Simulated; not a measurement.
# La2O6Os2, a composed functional: a self-consistent calculation at fixed positions

Program: an electronic-structure code (development build), plane waves with its own PAW datasets. The cell is a known structure type with other elements put in, at an estimated volume. It was generated, and needn't be a real material.

## Input

Lengths are in Å, energies in eV and positions fractional. Keys for the starting density, mixing and convergence are left out.

```yaml
crystal:
  lattice:
    - [2.765055, 1.596403, 4.453613]
    - [-2.765055, 1.596403, 4.453613]
    - [0.0, -3.192806, 4.453613]
  atoms:
    - { symbol: La, position: [0.25, 0.25, 0.25] }
    - { symbol: La, position: [0.75, 0.75, 0.75] }
    - { symbol: O, position: [0.7052, 0.7948, 0.25] }
    - { symbol: O, position: [0.25, 0.7052, 0.7948] }
    - { symbol: O, position: [0.7948, 0.25, 0.7052] }
    - { symbol: O, position: [0.2948, 0.2052, 0.75] }
    - { symbol: O, position: [0.75, 0.2948, 0.2052] }
    - { symbol: O, position: [0.2052, 0.75, 0.2948] }
    - { symbol: Os, position: [0.0, 0.0, 0.0] }
    - { symbol: Os, position: [0.5, 0.5, 0.5] }
kpoints:
  mp_grid: { grid: [4, 4, 4], shift: [0.5, 0.5, 0.5] }
magnetization:
  spin_polarized: false
scf:
  occupations: { method: fermi_dirac }
  lower_state_search: "off"
hamiltonian:
  pseudopotentials: { kind: paw }
  xc: { exchange: r2scan, correlation: pbesol }
basis:
  ecutwfc: 500
```

## Result

- Free energy: -38796.1114 eV per cell, -3879.6111 eV per atom (its zero depends on the PAW datasets)
- Energy extrapolated to zero smearing: -38796.0190 eV per cell
- Valence electrons: 90
- k-points at the start of the run: 10
- Spin: not polarised

Electrons near each atom are the smooth valence density's integral over a sphere (radii in Å: La 1.40, O 0.95, Os 1.40). The spheres may overlap, only waves up to 11 Å⁻¹ are summed, and the values aren't ionic charges.

| Atom | Electrons |
|---|---|
| La 1 | 8.17 |
| La 2 | 8.17 |
| O 3 | 5.88 |
| O 4 | 5.88 |
| O 5 | 5.88 |
| O 6 | 5.88 |
| O 7 | 5.88 |
| O 8 | 5.88 |
| Os 9 | 15.85 |
| Os 10 | 15.85 |

Long-wave Fourier components of the smooth valence density, as its integral over the cell times exp(-iG·r), in electrons:

| h k l | d, Å | Re | Im |
|---|---|---|---|
| 0 1 1 | 3.892 | 20.3 | 0.00 |
| 1 0 1 | 3.892 | 20.3 | 0.00 |
| 1 1 0 | 3.892 | 20.3 | 0.00 |
| 0 1 -1 | 2.765 | 14.3 | 0.00 |
| 1 0 -1 | 2.765 | 14.3 | 0.00 |
| 1 -1 0 | 2.765 | 14.3 | 0.00 |
| 1 1 2 | 2.740 | 15.4 | 0.00 |
| 1 2 1 | 2.740 | 15.4 | 0.00 |
| 2 1 1 | 2.740 | 15.4 | 0.00 |
| 0 2 1 | 2.349 | 8.15 | 0.00 |
| 1 2 0 | 2.349 | -8.15 | 0.00 |
| 0 1 2 | 2.349 | -8.15 | 0.00 |
| 1 0 2 | 2.349 | 8.15 | 0.00 |
| 2 0 1 | 2.349 | -8.15 | 0.00 |

This state isn't known to be the ground state.
